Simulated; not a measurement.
# Ni10Yb2, PBE: a self-consistent calculation at fixed positions

Program: an electronic-structure code (development build), plane waves with its own PAW datasets. The cell is strained, with displaced atoms. It was generated, and needn't be a real material.

## Input

Lengths are in Å, energies in eV and positions fractional. Keys for the starting density, mixing and convergence are left out.

```yaml
crystal:
  lattice:
    - [4.881559, -0.080897, -0.011025]
    - [-2.519921, 4.338721, 3.962507]
    - [2.501755, -4.475191, 4.094934]
  atoms:
    - { symbol: Ni, position: [0.439032, 0.222311, 0.250165] }
    - { symbol: Ni, position: [0.616407, 0.822553, 0.710584] }
    - { symbol: Ni, position: [0.510492, 0.522066, 0.025475] }
    - { symbol: Ni, position: [0.58322, 0.079317, 0.440958] }
    - { symbol: Ni, position: [0.05398, 0.491245, 0.952625] }
    - { symbol: Ni, position: [0.999615, 0.966184, 0.48774] }
    - { symbol: Ni, position: [0.337724, 0.79385, 0.169383] }
    - { symbol: Ni, position: [0.330156, 0.382662, 0.695517] }
    - { symbol: Ni, position: [0.731095, 0.640212, 0.297179] }
    - { symbol: Ni, position: [0.586284, 0.12403, 0.870488] }
    - { symbol: Yb, position: [0.900685, 0.02243, 0.029344] }
    - { symbol: Yb, position: [0.971405, 0.524967, 0.521506] }
kpoints:
  mp_grid: { grid: [4, 3, 3], shift: [0.0, 0.0, 0.5] }
magnetization:
  spin_polarized: false
scf:
  occupations: { method: fermi_dirac }
  lower_state_search: "off"
hamiltonian:
  pseudopotentials: { kind: paw }
  xc: pbe
basis:
  ecutwfc: 420
```

## Result

- Free energy: -85983.0097 eV per cell, -7165.2508 eV per atom (its zero depends on the PAW datasets)
- Energy extrapolated to zero smearing: -85982.5358 eV per cell
- Valence electrons: 228
- k-points at the start of the run: 19
- Spin: not polarised

Electrons near each atom are the smooth valence density's integral over a sphere (radii in Å: Ni 1.38, Yb 1.40). The spheres may overlap, only waves up to 11 Å⁻¹ are summed, and the values aren't ionic charges.

| Atom | Electrons |
|---|---|
| Ni 1 | 17.92 |
| Ni 2 | 18.57 |
| Ni 3 | 17.96 |
| Ni 4 | 17.80 |
| Ni 5 | 18.25 |
| Ni 6 | 18.37 |
| Ni 7 | 18.07 |
| Ni 8 | 18.17 |
| Ni 9 | 17.81 |
| Ni 10 | 17.99 |
| Yb 11 | 22.29 |
| Yb 12 | 22.13 |

Long-wave Fourier components of the smooth valence density, as its integral over the cell times exp(-iG·r), in electrons:

| h k l | d, Å | Re | Im |
|---|---|---|---|
| 0 0 1 | 6.020 | 5.06 | -9.38 |
| 0 1 0 | 5.822 | 1.52 | 1.79 |
| 0 1 -1 | 4.363 | -16.0 | 3.07 |
| 1 -1 1 | 4.319 | -29.1 | 23.2 |
| 1 0 0 | 4.201 | -20.7 | 19.6 |
| 1 -1 0 | 4.183 | 1.63 | 8.21 |
| 1 0 1 | 4.164 | -14.3 | -1.40 |
| 0 1 1 | 4.027 | 5.27 | -11.6 |
| 1 -1 2 | 3.083 | 3.61 | -13.6 |
| 1 -2 1 | 3.036 | 2.19 | 9.43 |
| 0 0 2 | 3.010 | 23.4 | -1.06 |
| 1 0 -1 | 3.004 | -13.3 | -11.1 |
| 1 0 2 | 2.963 | 37.4 | 13.6 |
| 1 1 0 | 2.946 | -21.7 | 35.5 |

This state isn't known to be the ground state.
